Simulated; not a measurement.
# Ge5Y3Ni, r2SCAN: a self-consistent calculation at fixed positions

Program: an electronic-structure code (development build), plane waves with its own PAW datasets. The cell is a known structure type with other elements put in, then strained and with its atoms displaced. It was generated, and needn't be a real material.

## Input

Lengths are in Å, energies in eV and positions fractional. Keys for the starting density, mixing and convergence are left out.

```yaml
crystal:
  lattice:
    - [7.184601, -0.019951, 0.094931]
    - [-0.019951, 7.177734, -7.1e-05]
    - [0.05679, -4.2e-05, 4.223136]
  atoms:
    - { symbol: Ge, position: [0.216876, 0.020819, 0.516634] }
    - { symbol: Ge, position: [0.750793, 0.776825, 0.50718] }
    - { symbol: Ge, position: [0.987852, 0.27269, 0.490514] }
    - { symbol: "Y", position: [0.574315, 0.001363, 0.957112] }
    - { symbol: "Y", position: [0.434694, 0.396625, 0.940963] }
    - { symbol: "Y", position: [0.978806, 0.575765, 0.048606] }
    - { symbol: Ge, position: [0.332076, 0.645215, 0.490314] }
    - { symbol: Ge, position: [0.67443, 0.300798, 0.552382] }
    - { symbol: Ni, position: [0.964305, 0.966408, 0.015725] }
kpoints:
  mp_grid: { grid: [3, 3, 4], shift: [0.5, 0.0, 0.0] }
magnetization:
  spin_polarized: false
scf:
  occupations: { method: gaussian, width: 0.0481 }
  lower_state_search: "off"
hamiltonian:
  pseudopotentials: { kind: paw }
  xc: r2scan
basis:
  ecutwfc: 500
```

## Result

- Free energy: -38938.5082 eV per cell, -4326.5009 eV per atom (its zero depends on the PAW datasets)
- Energy extrapolated to zero smearing: -38938.5035 eV per cell
- Valence electrons: 121
- k-points at the start of the run: 19
- Spin: not polarised

Electrons near each atom are the smooth valence density's integral over a sphere (radii in Å: Ge 1.40, Y 1.40, Ni 1.38). The spheres may overlap, only waves up to 11 Å⁻¹ are summed, and the values aren't ionic charges.

| Atom | Electrons |
|---|---|
| Ge 1 | 12.78 |
| Ge 2 | 12.84 |
| Ge 3 | 13.06 |
| Y 4 | 8.86 |
| Y 5 | 9.03 |
| Y 6 | 8.78 |
| Ge 7 | 12.83 |
| Ge 8 | 13.26 |
| Ni 9 | 17.28 |

Long-wave Fourier components of the smooth valence density, as its integral over the cell times exp(-iG·r), in electrons:

| h k l | d, Å | Re | Im |
|---|---|---|---|
| 1 0 0 | 7.183 | 12.3 | 7.08 |
| 0 1 0 | 7.178 | 11.5 | -1.63 |
| 1 -1 0 | 5.091 | 10.4 | 2.15 |
| 1 1 0 | 5.063 | 16.1 | 2.01 |
| 0 0 1 | 4.222 | -20.5 | 4.93 |
| 1 0 1 | 3.683 | 4.25 | -5.18 |
| 0 1 1 | 3.639 | 14.9 | 5.62 |
| 0 1 -1 | 3.639 | 3.97 | 4.17 |
| 1 0 -1 | 3.598 | 8.87 | 12.2 |
| 2 0 0 | 3.591 | 5.74 | 5.45 |
| 0 2 0 | 3.589 | 3.67 | 6.74 |
| 1 -1 1 | 3.280 | 12.8 | -6.71 |
| 1 1 1 | 3.273 | -5.54 | 32.9 |
| 1 -1 -1 | 3.220 | 6.10 | -5.66 |

This state isn't known to be the ground state.
